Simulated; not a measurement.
# Ni2Sb4, PBE: a self-consistent calculation at fixed positions

Program: an electronic-structure code (development build), plane waves with its own PAW datasets. The cell is a known structure type with other elements put in, at an estimated volume. It was generated, and needn't be a real material.

## Input

Lengths are in Å, energies in eV and positions fractional. Keys for the starting density, mixing and convergence are left out.

```yaml
crystal:
  lattice:
    - [5.864689, 0.0, 0.0]
    - [0.0, 6.577057, 0.0]
    - [0.0, 0.0, 3.132682]
  atoms:
    - { symbol: Ni, position: [0.0, 0.0, 0.0] }
    - { symbol: Ni, position: [0.5, 0.5, 0.5] }
    - { symbol: Sb, position: [0.1812, 0.359, 0.0] }
    - { symbol: Sb, position: [0.8188, 0.641, 0.0] }
    - { symbol: Sb, position: [0.6812, 0.141, 0.5] }
    - { symbol: Sb, position: [0.3188, 0.859, 0.5] }
kpoints:
  mp_grid: { grid: [3, 3, 6], shift: [0.0, 0.5, 0.5] }
magnetization:
  spin_polarized: false
scf:
  occupations: { method: methfessel_paxton, width: 0.1499 }
  lower_state_search: "off"
hamiltonian:
  pseudopotentials: { kind: paw }
  xc: pbe
basis:
  ecutwfc: 420
```

## Result

- Free energy: -37617.9529 eV per cell, -6269.6588 eV per atom (its zero depends on the PAW datasets)
- Energy extrapolated to zero smearing: -37617.9525 eV per cell
- Valence electrons: 96
- k-points at the start of the run: 12
- Spin: not polarised

Electrons near each atom are the smooth valence density's integral over a sphere (radii in Å: Ni 1.38, Sb 1.40). The spheres may overlap, only waves up to 11 Å⁻¹ are summed, and the values aren't ionic charges.

| Atom | Electrons |
|---|---|
| Ni 1 | 17.81 |
| Ni 2 | 17.81 |
| Sb 3 | 13.18 |
| Sb 4 | 13.18 |
| Sb 5 | 13.18 |
| Sb 6 | 13.18 |

Long-wave Fourier components of the smooth valence density, as its integral over the cell times exp(-iG·r), in electrons:

| h k l | d, Å | Re | Im |
|---|---|---|---|
| 1 1 0 | 4.377 | 19.3 | 0.00 |
| 1 -1 0 | 4.377 | 19.3 | 0.00 |
| 0 2 0 | 3.288 | 20.8 | 0.00 |
| 2 0 0 | 2.932 | 4.44 | 0.00 |
| 1 2 0 | 2.868 | 30.3 | 0.00 |
| 1 -2 0 | 2.868 | -30.3 | 0.00 |
| 0 1 1 | 2.828 | 5.14 | 0.00 |
| 0 1 -1 | 2.828 | 5.14 | 0.00 |
| 1 0 1 | 2.763 | 40.0 | 0.00 |
| 1 0 -1 | 2.763 | 40.0 | 0.00 |
| 2 1 0 | 2.678 | -18.9 | 0.00 |
| 2 -1 0 | 2.678 | 18.9 | 0.00 |
| 1 1 1 | 2.547 | -21.5 | 0.00 |
| 1 1 -1 | 2.547 | -21.5 | 0.00 |

This state isn't known to be the ground state.
